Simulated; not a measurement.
# Ir4B4Y2, a composed functional: a self-consistent calculation at fixed positions

Program: an electronic-structure code (development build), plane waves with its own PAW datasets. The cell is strained, with displaced atoms. It was generated, and needn't be a real material.

## Input

Lengths are in Å, energies in eV and positions fractional. Keys for the starting density, mixing and convergence are left out.

```yaml
crystal:
  lattice:
    - [-0.002483, 4.740105, 2.920205]
    - [-0.031409, -4.701921, 2.858808]
    - [5.644515, -0.00215, -2.921424]
  atoms:
    - { symbol: Ir, position: [0.784416, 0.51822, 0.932221] }
    - { symbol: Ir, position: [0.966161, 0.785519, 0.504715] }
    - { symbol: Ir, position: [0.256523, 0.520252, 0.045558] }
    - { symbol: Ir, position: [0.072404, 0.287758, 0.478469] }
    - { symbol: B, position: [0.696099, 0.796553, 0.228107] }
    - { symbol: B, position: [0.010353, 0.395632, 0.231144] }
    - { symbol: B, position: [0.351304, 0.187359, 0.761224] }
    - { symbol: B, position: [0.956764, 0.573355, 0.734761] }
    - { symbol: "Y", position: [0.398655, 0.179422, 0.258736] }
    - { symbol: "Y", position: [0.614564, 0.882132, 0.774] }
kpoints:
  mp_grid: { grid: [4, 4, 3], shift: [0.5, 0.0, 0.5] }
magnetization:
  spin_polarized: false
scf:
  occupations: { method: fermi_dirac }
  lower_state_search: "off"
hamiltonian:
  pseudopotentials: { kind: paw }
  xc:
    exchange: { pbe: { weight: 1.0, kappa: 0.552, mu: 0.235 } }
    correlation: lyp
basis:
  ecutwfc: 420
```

## Result

- Free energy: -56052.9751 eV per cell, -5605.2975 eV per atom (its zero depends on the PAW datasets)
- Energy extrapolated to zero smearing: -56052.8914 eV per cell
- Valence electrons: 102
- k-points at the start of the run: 24
- Spin: not polarised

Electrons near each atom are the smooth valence density's integral over a sphere (radii in Å: Ir 1.40, B 1.15, Y 1.40). The spheres may overlap, only waves up to 11 Å⁻¹ are summed, and the values aren't ionic charges.

| Atom | Electrons |
|---|---|
| Ir 1 | 16.64 |
| Ir 2 | 16.37 |
| Ir 3 | 16.36 |
| Ir 4 | 16.44 |
| B 5 | 3.09 |
| B 6 | 3.44 |
| B 7 | 2.98 |
| B 8 | 3.59 |
| Y 9 | 8.91 |
| Y 10 | 8.90 |

Long-wave Fourier components of the smooth valence density, as its integral over the cell times exp(-iG·r), in electrons:

| h k l | d, Å | Re | Im |
|---|---|---|---|
| 0 0 1 | 5.627 | -0.40 | 0.30 |
| 1 -1 0 | 4.721 | 6.47 | 0.49 |
| 1 0 -1 | 4.548 | -6.91 | 3.23 |
| 1 0 0 | 4.526 | 17.7 | -2.15 |
| 0 1 -1 | 4.514 | -11.2 | 2.79 |
| 0 1 0 | 4.471 | -19.9 | 1.29 |
| 1 -1 1 | 3.628 | -6.89 | -1.37 |
| 1 -1 -1 | 3.606 | -12.0 | 4.26 |
| 1 0 -2 | 3.001 | 37.7 | -6.28 |
| 0 1 -2 | 2.998 | -22.4 | 4.73 |
| 1 0 1 | 2.982 | -29.6 | 2.28 |
| 0 1 1 | 2.960 | -26.3 | 3.48 |
| 1 1 -1 | 2.889 | -2.36 | -0.08 |
| 0 0 2 | 2.814 | 17.6 | 5.30 |

This state isn't known to be the ground state.
